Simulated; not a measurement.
# OH2, PBE: a self-consistent calculation at fixed positions

Program: an electronic-structure code (development build), plane waves with its own PAW datasets. The system is an isolated atom, molecule or cluster in a periodic box.

## Input

Lengths are in Å, energies in eV and positions fractional. Keys for the starting density, mixing and convergence are left out.

```yaml
crystal:
  lattice:
    - [12.999356, 0.0, 0.0]
    - [0.0, 12.003799, 0.0]
    - [0.0, 0.0, 11.690405]
  atoms:
    - { symbol: O, position: [0.492518929, 0.474865717, 0.504969357] }
    - { symbol: H, position: [0.561501922, 0.520613325, 0.487595845] }
    - { symbol: H, position: [0.438498078, 0.525134283, 0.512404155] }
kpoints:
  mp_grid: { grid: [1, 1, 1], shift: [0.0, 0.0, 0.0] }
magnetization:
  spin_polarized: false
scf:
  occupations: { method: fixed }
  lower_state_search: "off"
hamiltonian:
  pseudopotentials: { kind: paw }
  xc: pbe
basis:
  ecutwfc: 420
```

## Result

- Free energy: -598.9552 eV per cell, -199.6517 eV per atom (its zero depends on the PAW datasets)
- Valence electrons: 8
- k-points at the start of the run: 1
- Spin: not polarised

Electrons near each atom are the smooth valence density's integral over a sphere (radii in Å: O 0.95, H 0.66). The spheres may overlap, only waves up to 11 Å⁻¹ are summed, and the values aren't ionic charges.

| Atom | Electrons |
|---|---|
| O 1 | 5.90 |
| H 2 | 0.82 |
| H 3 | 1.15 |

Long-wave Fourier components of the smooth valence density, as its integral over the cell times exp(-iG·r), in electrons:

| h k l | d, Å | Re | Im |
|---|---|---|---|
| 1 0 0 | 12.999 | -7.74 | -0.30 |
| 0 1 0 | 12.004 | -7.70 | -0.82 |
| 0 0 1 | 11.690 | -7.76 | 0.20 |
| 1 1 0 | 8.819 | 7.42 | 1.11 |
| 1 -1 0 | 8.819 | 7.50 | -0.53 |
| 1 0 1 | 8.692 | 7.55 | 0.10 |
| 1 0 -1 | 8.692 | 7.48 | 0.49 |
| 0 1 1 | 8.375 | 7.50 | 0.61 |
| 0 1 -1 | 8.375 | 7.45 | 0.99 |
| 1 1 1 | 7.040 | -7.26 | -0.88 |
| 1 1 -1 | 7.040 | -7.14 | -1.27 |
| 1 -1 1 | 7.040 | -7.29 | 0.70 |
| 1 -1 -1 | 7.040 | -7.28 | 0.33 |
| 2 0 0 | 6.500 | 7.03 | 0.57 |

This state isn't known to be the ground state.
